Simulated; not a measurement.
# UCo2Ge2, PBE: a self-consistent calculation at fixed positions

Program: an electronic-structure code (development build), plane waves with its own PAW datasets. The cell is a known structure type with other elements put in, at an estimated volume. It was generated, and needn't be a real material.

## Input

Lengths are in Å, energies in eV and positions fractional. Keys for the starting density, mixing and convergence are left out.

```yaml
crystal:
  lattice:
    - [0.0, 3.827161, 0.0]
    - [3.827161, 0.0, 0.0]
    - [1.91358, 1.91358, -5.406105]
  atoms:
    - { symbol: U, position: [0.0, 0.0, 0.0] }
    - { symbol: Co, position: [0.75, 0.25, 0.5] }
    - { symbol: Co, position: [0.25, 0.75, 0.5] }
    - { symbol: Ge, position: [0.375, 0.375, 0.25] }
    - { symbol: Ge, position: [0.625, 0.625, 0.75] }
kpoints:
  mp_grid: { grid: [5, 5, 4], shift: [0.0, 0.0, 0.0] }
magnetization:
  spin_polarized: false
scf:
  occupations: { method: methfessel_paxton, width: 0.0968 }
  lower_state_search: "off"
hamiltonian:
  pseudopotentials: { kind: paw }
  xc: pbe
basis:
  ecutwfc: 420
```

## Result

- Free energy: -32933.8804 eV per cell, -6586.7761 eV per atom (its zero depends on the PAW datasets)
- Energy extrapolated to zero smearing: -32933.8791 eV per cell
- Valence electrons: 76
- k-points at the start of the run: 33
- Spin: not polarised

Electrons near each atom are the smooth valence density's integral over a sphere (radii in Å: U 1.40, Co 1.39, Ge 1.40). The spheres may overlap, only waves up to 11 Å⁻¹ are summed, and the values aren't ionic charges.

| Atom | Electrons |
|---|---|
| U 1 | 10.81 |
| Co 2 | 17.03 |
| Co 3 | 17.03 |
| Ge 4 | 13.47 |
| Ge 5 | 13.47 |

Long-wave Fourier components of the smooth valence density, as the integral over the cell of the density times exp(-iG·r), in electrons:

| h k l | d, Å | Re | Im |
|---|---|---|---|
| 0 0 1 | 5.406 | -20.6 | 0.00 |
| 0 1 0 | 3.608 | -7.98 | 0.00 |
| 1 0 0 | 3.608 | -7.98 | 0.00 |
| 0 1 1 | 3.608 | -7.98 | 0.00 |
| 1 0 1 | 3.608 | -7.98 | 0.00 |
| 1 1 1 | 2.706 | -1.28 | 0.00 |
| 1 -1 0 | 2.706 | -1.28 | 0.00 |
| 0 0 2 | 2.703 | 9.99 | 0.00 |
| 0 1 2 | 2.624 | 16.8 | 0.00 |
| 0 1 -1 | 2.624 | 16.8 | 0.00 |
| 1 0 2 | 2.624 | 16.8 | 0.00 |
| 1 0 -1 | 2.624 | 16.8 | 0.00 |
| 1 1 0 | 2.420 | 25.6 | 0.00 |
| 1 1 2 | 2.420 | 25.6 | 0.00 |

This state isn't known to be the ground state. Spin polarisation was switched off, and a magnetic state may lie much lower.
